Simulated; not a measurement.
# W6B6Co2, a composed functional: a self-consistent calculation at fixed positions

Program: an electronic-structure code (development build), plane waves with its own PAW datasets. The cell is strained, with displaced atoms. It was generated, and needn't be a real material.

## Input

Lengths are in Å, energies in eV and positions fractional. Keys for the starting density, mixing and convergence are left out.

```yaml
crystal:
  lattice:
    - [3.135847, -0.061438, -0.022652]
    - [1.64946, -4.356867, -0.08672]
    - [0.076588, -0.192074, -10.804325]
  atoms:
    - { symbol: W, position: [0.192725, 0.584335, 0.897506] }
    - { symbol: W, position: [0.802969, 0.415615, 0.39477] }
    - { symbol: W, position: [0.797634, 0.413509, 0.11078] }
    - { symbol: W, position: [0.209221, 0.578584, 0.606421] }
    - { symbol: B, position: [0.901851, 0.188651, 0.88503] }
    - { symbol: B, position: [0.111534, 0.815618, 0.37951] }
    - { symbol: B, position: [0.077699, 0.806709, 0.114453] }
    - { symbol: B, position: [0.899968, 0.181911, 0.611397] }
    - { symbol: W, position: [0.514006, 0.996418, 0.747276] }
    - { symbol: W, position: [0.469476, 0.012025, 0.248946] }
    - { symbol: B, position: [0.793596, 0.415032, 0.744648] }
    - { symbol: B, position: [0.203782, 0.592408, 0.253976] }
    - { symbol: Co, position: [0.497853, 0.997799, 0.998974] }
    - { symbol: Co, position: [0.495894, 0.996232, 0.49823] }
kpoints:
  mp_grid: { grid: [6, 4, 2], shift: [0.5, 0.5, 0.0] }
magnetization:
  spin_polarized: false
scf:
  occupations: { method: methfessel_paxton, width: 0.0209 }
  lower_state_search: "off"
hamiltonian:
  pseudopotentials: { kind: paw }
  xc:
    exchange: { pbe: { weight: 1.0, kappa: 1.265, mu: 0.118 } }
    correlation: { pbe: { weight: 1.0, beta: 0.0322 } }
basis:
  ecutwfc: 420
```

## Result

- Free energy: -72698.8592 eV per cell, -5192.7757 eV per atom (its zero depends on the PAW datasets)
- Energy extrapolated to zero smearing: -72698.8592 eV per cell
- Valence electrons: 136
- k-points at the start of the run: 24
- Spin: not polarised

Electrons near each atom are the smooth valence density's integral over a sphere (radii in Å: W 1.40, B 1.15, Co 1.39). The spheres may overlap, only waves up to 11 Å⁻¹ are summed, and the values aren't ionic charges.

| Atom | Electrons |
|---|---|
| W 1 | 12.68 |
| W 2 | 12.76 |
| W 3 | 12.76 |
| W 4 | 12.77 |
| B 5 | 3.24 |
| B 6 | 3.37 |
| B 7 | 3.29 |
| B 8 | 3.32 |
| W 9 | 12.86 |
| W 10 | 12.94 |
| B 11 | 3.43 |
| B 12 | 3.54 |
| Co 13 | 17.51 |
| Co 14 | 17.50 |

Long-wave Fourier components of the smooth valence density, as its integral over the cell times exp(-iG·r), in electrons:

| h k l | d, Å | Re | Im |
|---|---|---|---|
| 0 0 1 | 10.799 | -0.36 | -0.66 |
| 0 0 2 | 5.399 | 15.2 | -0.32 |
| 0 1 0 | 4.322 | 14.1 | -0.31 |
| 0 1 1 | 4.061 | -5.94 | 0.35 |
| 0 1 -1 | 3.965 | 6.10 | 0.19 |
| 0 0 3 | 3.599 | 0.47 | 0.50 |
| 0 1 2 | 3.433 | 5.93 | 1.45 |
| 0 1 -2 | 3.318 | 7.04 | 0.57 |
| 1 1 0 | 2.983 | -28.3 | -1.21 |
| 1 0 0 | 2.911 | -25.2 | -1.18 |
| 1 1 1 | 2.893 | -14.2 | 0.67 |
| 1 1 -1 | 2.857 | 13.4 | 1.05 |
| 0 1 3 | 2.814 | -8.95 | 0.02 |
| 1 0 1 | 2.811 | 10.2 | -0.02 |

This state isn't known to be the ground state.
